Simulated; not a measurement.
# C2Zr2, r2SCAN: a self-consistent calculation at fixed positions

Program: an electronic-structure code (development build), plane waves with its own PAW datasets. The cell is disordered. It was generated, and needn't be a real material.

## Input

Lengths are in Å, energies in eV and positions fractional. Keys for the starting density, mixing and convergence are left out.

```yaml
crystal:
  lattice:
    - [3.570598, 0.366132, -0.414633]
    - [0.466108, 4.088535, -0.36728]
    - [-0.132102, 0.181985, 3.811408]
  atoms:
    - { symbol: C, position: [0.951841, 0.53154, 0.740218] }
    - { symbol: C, position: [0.966037, 0.1413, 0.307248] }
    - { symbol: Zr, position: [0.615907, 0.675122, 0.200605] }
    - { symbol: Zr, position: [0.524498, 0.187369, 0.692521] }
kpoints:
  mp_grid: { grid: [5, 5, 5], shift: [0.5, 0.0, 0.5] }
magnetization:
  spin_polarized: false
scf:
  occupations: { method: fermi_dirac, width: 0.0239 }
  lower_state_search: "off"
hamiltonian:
  pseudopotentials: { kind: paw }
  xc: r2scan
basis:
  ecutwfc: 500
```

## Result

- Free energy: -8890.9802 eV per cell, -2222.7451 eV per atom (its zero depends on the PAW datasets)
- Energy extrapolated to zero smearing: -8890.9791 eV per cell
- Valence electrons: 32
- k-points at the start of the run: 63
- Spin: not polarised

Electrons near each atom are the smooth valence density's integral over a sphere (radii in Å: C 1.06, Zr 1.40). The spheres may overlap, only waves up to 11 Å⁻¹ are summed, and the values aren't ionic charges.

| Atom | Electrons |
|---|---|
| C 1 | 3.74 |
| C 2 | 3.66 |
| Zr 3 | 10.40 |
| Zr 4 | 10.43 |

Long-wave Fourier components of the smooth valence density, as its integral over the cell times exp(-iG·r), in electrons:

| h k l | d, Å | Re | Im |
|---|---|---|---|
| 0 1 0 | 4.028 | -1.64 | -2.02 |
| 0 0 1 | 3.778 | -1.61 | 0.07 |
| 1 0 0 | 3.490 | -6.67 | 7.24 |
| 1 1 0 | 2.978 | -3.43 | -1.64 |
| 0 1 -1 | 2.775 | -9.16 | 3.04 |
| 1 0 -1 | 2.759 | -2.63 | 1.69 |
| 0 1 1 | 2.736 | 5.14 | 4.38 |
| 1 1 -1 | 2.499 | 9.18 | 0.50 |
| 1 0 1 | 2.404 | 1.88 | -0.29 |
| 1 -1 0 | 2.392 | 1.16 | -1.49 |
| 1 1 1 | 2.206 | -8.03 | -4.58 |
| 1 -1 -1 | 2.104 | -4.23 | 7.59 |
| 0 2 0 | 2.014 | -3.19 | -6.41 |
| 1 -1 1 | 1.947 | 6.16 | -4.48 |

This state isn't known to be the ground state.
